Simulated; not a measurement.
# Ag2Cd4Ga2S8, r2SCAN: a self-consistent calculation at fixed positions

Program: an electronic-structure code (development build), plane waves with its own PAW datasets. The cell is strained, with displaced atoms. It was generated, and needn't be a real material. It carries a charge of -1 e.

## Input

Lengths are in Å, energies in eV and positions fractional. Keys for the starting density, mixing and convergence are left out.

```yaml
crystal:
  lattice:
    - [8.467262, -0.008997, 0.095434]
    - [-0.007671, 6.900273, -0.158236]
    - [0.0774, -0.150528, 6.73349]
  atoms:
    - { symbol: Ag, position: [0.004553, 0.344113, 0.539029] }
    - { symbol: Ag, position: [0.489606, 0.675959, 0.97193] }
    - { symbol: Cd, position: [0.253362, 0.818887, 0.506559] }
    - { symbol: Cd, position: [0.243844, 0.174039, 0.005473] }
    - { symbol: Cd, position: [0.732065, 0.817507, 0.519308] }
    - { symbol: Cd, position: [0.79212, 0.191731, 0.011924] }
    - { symbol: Ga, position: [0.487889, 0.351439, 0.527109] }
    - { symbol: Ga, position: [0.991934, 0.655207, 0.010919] }
    - { symbol: S, position: [0.236259, 0.167209, 0.357902] }
    - { symbol: S, position: [0.267133, 0.849267, 0.901605] }
    - { symbol: S, position: [0.736019, 0.171149, 0.406199] }
    - { symbol: S, position: [0.768683, 0.839658, 0.882875] }
    - { symbol: S, position: [0.976419, 0.674319, 0.317387] }
    - { symbol: S, position: [0.506947, 0.3063, 0.80863] }
    - { symbol: S, position: [0.508489, 0.638453, 0.363737] }
    - { symbol: S, position: [0.991666, 0.331545, 0.923793] }
kpoints:
  mp_grid: { grid: [2, 3, 3], shift: [0.5, 0.5, 0.0] }
magnetization:
  spin_polarized: false
scf:
  occupations: { method: cold, width: 0.0878 }
  lower_state_search: "off"
hamiltonian:
  pseudopotentials: { kind: paw }
  xc: r2scan
total_charge: -1
basis:
  ecutwfc: 500
```

## Result

- Free energy: -63105.8312 eV per cell, -3944.1145 eV per atom (its zero depends on the PAW datasets)
- Energy extrapolated to zero smearing: -63105.8267 eV per cell
- Valence electrons: 193
- k-points at the start of the run: 9
- Spin: not polarised

Electrons near each atom are the smooth valence density's integral over a sphere (radii in Å: Ag 1.40, Cd 1.40, Ga 1.40, S 1.32). The spheres may overlap, only waves up to 11 Å⁻¹ are summed, and the values aren't ionic charges.

| Atom | Electrons |
|---|---|
| Ag 1 | 17.98 |
| Ag 2 | 18.10 |
| Cd 3 | 18.59 |
| Cd 4 | 18.92 |
| Cd 5 | 18.77 |
| Cd 6 | 19.05 |
| Ga 7 | 12.40 |
| Ga 8 | 12.29 |
| S 9 | 5.35 |
| S 10 | 5.47 |
| S 11 | 5.31 |
| S 12 | 5.38 |
| S 13 | 5.51 |
| S 14 | 5.61 |
| S 15 | 5.39 |
| S 16 | 5.85 |

Long-wave Fourier components of the smooth valence density, as the integral over the cell of the density times exp(-iG·r), in electrons:

| h k l | d, Å | Re | Im |
|---|---|---|---|
| 1 0 0 | 8.466 | 3.19 | -1.12 |
| 0 1 0 | 6.895 | -0.26 | 0.08 |
| 0 0 1 | 6.727 | 1.86 | 7.53 |
| 1 -1 0 | 5.350 | 0.53 | 13.9 |
| 1 1 0 | 5.343 | -1.08 | -18.3 |
| 1 0 1 | 5.326 | 0.01 | -6.27 |
| 1 0 -1 | 5.209 | 2.30 | 3.97 |
| 0 1 -1 | 4.928 | 1.97 | -11.6 |
| 0 1 1 | 4.710 | 3.26 | -15.3 |
| 1 -1 1 | 4.292 | -2.75 | 2.79 |
| 2 0 0 | 4.233 | -10.2 | 8.95 |
| 1 1 -1 | 4.226 | 2.86 | -7.22 |
| 1 1 1 | 4.142 | 6.85 | -7.23 |
| 1 -1 -1 | 4.090 | 6.83 | 0.66 |

This state isn't known to be the ground state.
